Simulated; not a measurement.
# Ba2S6Ta2, a composed functional: a self-consistent calculation at fixed positions

Program: an electronic-structure code (development build), plane waves with its own PAW datasets. The cell is a slab in vacuum. It was generated, and needn't be a real material.

## Input

Lengths are in Å, energies in eV and positions fractional. Keys for the starting density, mixing and convergence are left out.

```yaml
crystal:
  lattice:
    - [6.849072, 0.0, 0.0]
    - [3.349014, 5.937628, 0.0]
    - [0.0, 0.0, 18.754681]
  atoms:
    - { symbol: Ba, position: [0.681113, 0.655441, 0.113657] }
    - { symbol: Ba, position: [0.338039, 0.344821, 0.263823] }
    - { symbol: S, position: [0.821844, 0.320607, 0.268721] }
    - { symbol: S, position: [0.645372, 0.187238, 0.112349] }
    - { symbol: S, position: [0.816634, 0.850989, 0.270119] }
    - { symbol: S, position: [0.151741, 0.66364, 0.110204] }
    - { symbol: S, position: [0.305899, 0.842952, 0.27276] }
    - { symbol: S, position: [0.159535, 0.200356, 0.113009] }
    - { symbol: Ta, position: [0.976301, 0.014048, 0.197498] }
    - { symbol: Ta, position: [0.011807, 0.989818, 0.044529] }
kpoints:
  mp_grid: { grid: [3, 3, 1], shift: [0.5, 0.5, 0.0] }
magnetization:
  spin_polarized: false
scf:
  occupations: { method: cold, width: 0.0507 }
  lower_state_search: "off"
hamiltonian:
  pseudopotentials: { kind: paw }
  xc: { exchange: r2scan, correlation: pbe }
basis:
  ecutwfc: 500
```

## Result

- Free energy: -37258.0382 eV per cell, -3725.8038 eV per atom (its zero depends on the PAW datasets)
- Energy extrapolated to zero smearing: -37258.0382 eV per cell
- Valence electrons: 82
- k-points at the start of the run: 5
- Spin: not polarised

Electrons near each atom are the smooth valence density's integral over a sphere (radii in Å: Ba 1.40, S 1.32, Ta 1.40). The spheres may overlap, only waves up to 11 Å⁻¹ are summed, and the values aren't ionic charges.

| Atom | Electrons |
|---|---|
| Ba 1 | 7.29 |
| Ba 2 | 7.28 |
| S 3 | 5.43 |
| S 4 | 5.39 |
| S 5 | 5.36 |
| S 6 | 5.47 |
| S 7 | 5.32 |
| S 8 | 5.36 |
| Ta 9 | 11.30 |
| Ta 10 | 11.11 |

Long-wave Fourier components of the smooth valence density, as its integral over the cell times exp(-iG·r), in electrons:

| h k l | d, Å | Re | Im |
|---|---|---|---|
| 0 0 1 | 18.755 | 33.8 | -60.5 |
| 0 0 2 | 9.377 | -20.4 | -32.9 |
| 0 0 3 | 6.252 | -6.08 | 0.09 |
| 1 0 0 | 5.966 | 19.4 | 1.29 |
| 0 1 0 | 5.938 | 17.7 | -1.50 |
| 1 1 0 | 5.900 | 19.5 | 2.31 |
| 1 0 1 | 5.685 | 14.2 | -9.89 |
| 1 0 -1 | 5.685 | 11.8 | 12.2 |
| 0 1 1 | 5.661 | 8.60 | -9.72 |
| 0 1 -1 | 5.661 | 12.9 | 11.0 |
| 1 1 1 | 5.628 | 13.7 | -12.2 |
| 1 1 -1 | 5.628 | 8.86 | 11.4 |
| 1 0 2 | 5.033 | 4.20 | -11.3 |
| 1 0 -2 | 5.033 | -0.71 | 10.3 |

This state isn't known to be the ground state.
